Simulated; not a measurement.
# I8Zr4Be, a composed functional: a self-consistent calculation at fixed positions

Program: an electronic-structure code (development build), plane waves with its own PAW datasets. The cell is a crystal's, with a point defect. It was generated, and needn't be a real material.

## Input

Lengths are in Å, energies in eV and positions fractional. Keys for the starting density, mixing and convergence are left out.

```yaml
crystal:
  lattice:
    - [6.967569, -0.004528, 0.059203]
    - [-0.002483, 3.758661, 0.026378]
    - [-1.3758, 0.105787, 15.09232]
  atoms:
    - { symbol: I, position: [0.044278, 0.23476, 0.886511] }
    - { symbol: I, position: [0.948367, 0.742974, 0.103582] }
    - { symbol: I, position: [0.45021, 0.228994, 0.155198] }
    - { symbol: I, position: [0.575099, 0.775356, 0.864728] }
    - { symbol: Zr, position: [0.687646, 0.195556, 0.993236] }
    - { symbol: Zr, position: [0.309353, 0.765473, 0.00263] }
    - { symbol: Zr, position: [0.17138, 0.248091, 0.490329] }
    - { symbol: Zr, position: [0.828264, 0.755839, 0.497783] }
    - { symbol: I, position: [0.598855, 0.268702, 0.611536] }
    - { symbol: I, position: [0.389771, 0.76395, 0.385323] }
    - { symbol: I, position: [0.895846, 0.259136, 0.354831] }
    - { symbol: I, position: [0.109825, 0.782334, 0.657725] }
    - { symbol: Be, position: [0.325489, 0.2525, 0.763575] }
kpoints:
  mp_grid: { grid: [3, 5, 2], shift: [0.5, 0.0, 0.0] }
magnetization:
  spin_polarized: false
scf:
  occupations: { method: fermi_dirac, width: 0.0337 }
  lower_state_search: "off"
hamiltonian:
  pseudopotentials: { kind: paw }
  xc: { exchange: r2scan, correlation: pbesol }
total_charge: 1
basis:
  ecutwfc: 500
```

## Result

- Free energy: -77221.4893 eV per cell, -5940.1146 eV per atom (its zero depends on the PAW datasets)
- Energy extrapolated to zero smearing: -77221.4823 eV per cell
- Valence electrons: 185
- k-points at the start of the run: 16
- Spin: not polarised

Electrons near each atom are the smooth valence density's integral over a sphere (radii in Å: I 1.40, Zr 1.40, Be 1.31). The spheres may overlap, only waves up to 11 Å⁻¹ are summed, and the values aren't ionic charges.

| Atom | Electrons |
|---|---|
| I 1 | 15.15 |
| I 2 | 15.15 |
| I 3 | 15.10 |
| I 4 | 15.25 |
| Zr 5 | 10.04 |
| Zr 6 | 9.86 |
| Zr 7 | 9.96 |
| Zr 8 | 9.91 |
| I 9 | 15.12 |
| I 10 | 15.14 |
| I 11 | 15.20 |
| I 12 | 15.13 |
| Be 13 | 1.23 |

Long-wave Fourier components of the smooth valence density, as its integral over the cell times exp(-iG·r), in electrons:

| h k l | d, Å | Re | Im |
|---|---|---|---|
| 0 0 1 | 15.102 | 1.77 | 1.28 |
| 0 0 2 | 7.551 | 33.3 | 4.51 |
| 1 0 0 | 6.944 | 2.06 | 0.27 |
| 1 0 -1 | 6.516 | -7.49 | 1.05 |
| 1 0 1 | 6.121 | -7.05 | 4.00 |
| 1 0 -2 | 5.335 | 5.63 | 1.75 |
| 0 0 3 | 5.034 | 3.27 | -1.63 |
| 1 0 2 | 4.914 | 2.25 | 6.23 |
| 1 0 -3 | 4.245 | 13.9 | 6.33 |
| 1 0 3 | 3.925 | -4.09 | -10.3 |
| 0 0 4 | 3.776 | -53.4 | 7.44 |
| 0 1 0 | 3.758 | 9.05 | -0.62 |
| 0 1 1 | 3.659 | -1.63 | 5.11 |
| 0 1 -1 | 3.635 | 11.1 | 0.70 |

This state isn't known to be the ground state.
